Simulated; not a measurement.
# Ni3SeSPb2, a composed functional: a self-consistent calculation at fixed positions

Program: an electronic-structure code (development build), plane waves with its own PAW datasets. The cell is a crystal's, with a point defect. It was generated, and needn't be a real material.

## Input

Lengths are in Å, energies in eV and positions fractional. Keys for the starting density, mixing and convergence are left out.

```yaml
crystal:
  lattice:
    - [2.714898, 4.732744, 0.070415]
    - [-2.606277, 4.670032, 0.089459]
    - [-0.052353, -3.056001, 4.577232]
  atoms:
    - { symbol: Ni, position: [0.008991, 0.999224, 0.502908] }
    - { symbol: Ni, position: [0.496451, 0.00482, 0.507343] }
    - { symbol: Ni, position: [0.999882, 0.490151, 0.508852] }
    - { symbol: Se, position: [0.272277, 0.291842, 0.835038] }
    - { symbol: S, position: [0.71719, 0.7141, 0.154498] }
    - { symbol: Pb, position: [0.495309, 0.503812, 0.509667] }
    - { symbol: Pb, position: [0.9992, 0.005604, 0.99512] }
kpoints:
  mp_grid: { grid: [4, 4, 4], shift: [0.0, 0.5, 0.5] }
magnetization:
  spin_polarized: false
scf:
  occupations: { method: fermi_dirac }
  lower_state_search: "off"
hamiltonian:
  pseudopotentials: { kind: paw }
  xc: { exchange: pbe, correlation: lda }
total_charge: -2
basis:
  ecutwfc: 420
```

## Result

- Free energy: -48012.5065 eV per cell, -6858.9295 eV per atom (its zero depends on the PAW datasets)
- Energy extrapolated to zero smearing: -48012.4576 eV per cell
- Valence electrons: 106
- k-points at the start of the run: 32
- Spin: not polarised

Electrons near each atom are the smooth valence density's integral over a sphere (radii in Å: Ni 1.38, Se 1.40, S 1.32, Pb 1.40). The spheres may overlap, only waves up to 11 Å⁻¹ are summed, and the values aren't ionic charges.

| Atom | Electrons |
|---|---|
| Ni 1 | 18.22 |
| Ni 2 | 18.32 |
| Ni 3 | 18.53 |
| Se 4 | 15.92 |
| S 5 | 5.69 |
| Pb 6 | 12.42 |
| Pb 7 | 12.32 |

Long-wave Fourier components of the smooth valence density, as its integral over the cell times exp(-iG·r), in electrons:

| h k l | d, Å | Re | Im |
|---|---|---|---|
| 0 0 1 | 4.628 | -38.5 | 10.9 |
| 1 0 0 | 4.446 | 13.1 | -10.5 |
| 1 1 -1 | 4.405 | 13.2 | 10.7 |
| 0 1 0 | 4.383 | 11.4 | -10.2 |
| 1 1 0 | 3.954 | -11.3 | 1.51 |
| 1 0 -1 | 3.861 | -11.5 | -2.01 |
| 0 1 -1 | 3.785 | -12.1 | -1.07 |
| 1 0 1 | 2.801 | 10.5 | -3.32 |
| 0 1 1 | 2.799 | 9.55 | -5.03 |
| 1 1 -2 | 2.748 | 10.4 | 1.39 |
| 2 1 -1 | 2.727 | 12.8 | 2.20 |
| 1 2 -1 | 2.672 | 12.5 | -3.42 |
| 1 -1 0 | 2.660 | 12.3 | 1.12 |
| 1 1 1 | 2.427 | 2.96 | -4.08 |

This state isn't known to be the ground state.
